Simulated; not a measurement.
# Pr4Bi4, r2SCAN: a self-consistent calculation at fixed positions

Program: an electronic-structure code (development build), plane waves with its own PAW datasets. The cell is strained, with displaced atoms. It was generated, and needn't be a real material.

## Input

Lengths are in Å, energies in eV and positions fractional. Keys for the starting density, mixing and convergence are left out.

```yaml
crystal:
  lattice:
    - [-3.121244, -0.035738, 3.245908]
    - [3.316368, -6.38029, 3.512508]
    - [3.236662, 6.229108, 3.28985]
  atoms:
    - { symbol: Pr, position: [0.002013, 0.003695, 0.002045] }
    - { symbol: Pr, position: [0.009273, 0.497786, 0.5033] }
    - { symbol: Pr, position: [0.490118, 0.995501, 0.498396] }
    - { symbol: Pr, position: [0.484225, 0.50259, 0.99485] }
    - { symbol: Bi, position: [0.018028, 0.243894, 0.753828] }
    - { symbol: Bi, position: [0.00887, 0.752993, 0.250315] }
    - { symbol: Bi, position: [0.500102, 0.250541, 0.251579] }
    - { symbol: Bi, position: [0.506047, 0.747588, 0.753927] }
kpoints:
  mp_grid: { grid: [4, 3, 3], shift: [0.5, 0.5, 0.0] }
magnetization:
  spin_polarized: false
scf:
  occupations: { method: methfessel_paxton, width: 0.0454 }
hamiltonian:
  pseudopotentials: { kind: paw }
  xc: r2scan
basis:
  ecutwfc: 500
```

## Result

- Free energy: -77441.2999 eV per cell, -9680.1625 eV per atom (its zero depends on the PAW datasets)
- Energy extrapolated to zero smearing: -77441.3042 eV per cell
- Valence electrons: 112
- k-points at the start of the run: 18
- Spin: not polarised

Electrons near each atom are the smooth valence density's integral over a sphere (radii in Å: Pr 1.40, Bi 1.40). The spheres may overlap, only waves up to 11 Å⁻¹ are summed, and the values aren't ionic charges.

| Atom | Electrons |
|---|---|
| Pr 1 | 10.37 |
| Pr 2 | 10.36 |
| Pr 3 | 10.37 |
| Pr 4 | 10.37 |
| Bi 5 | 13.11 |
| Bi 6 | 13.10 |
| Bi 7 | 13.10 |
| Bi 8 | 13.11 |

Long-wave Fourier components of the smooth valence density, as the integral over the cell of the density times exp(-iG·r), in electrons:

| h k l | d, Å | Re | Im |
|---|---|---|---|
| 0 1 0 | 7.673 | 0.52 | 0.09 |
| 0 0 1 | 7.438 | 0.49 | 0.32 |
| 0 1 -1 | 6.302 | 0.02 | 0.58 |
| 0 1 1 | 4.717 | 0.00 | -0.68 |
| 1 0 0 | 4.499 | -0.04 | -3.45 |
| 1 1 0 | 3.951 | -0.18 | 0.01 |
| 1 0 1 | 3.886 | 0.35 | -0.10 |
| 0 2 -1 | 3.885 | -1.91 | -1.53 |
| 0 2 0 | 3.837 | -10.4 | -0.59 |
| 1 -1 0 | 3.816 | 1.68 | 1.10 |
| 1 0 -1 | 3.815 | -0.11 | 0.20 |
| 0 1 -2 | 3.792 | -0.49 | 0.25 |
| 0 0 2 | 3.719 | -10.3 | 1.31 |
| 1 1 -1 | 3.688 | -10.2 | 1.73 |

This state isn't known to be the ground state. Spin polarisation was switched off, and a magnetic state may lie much lower.
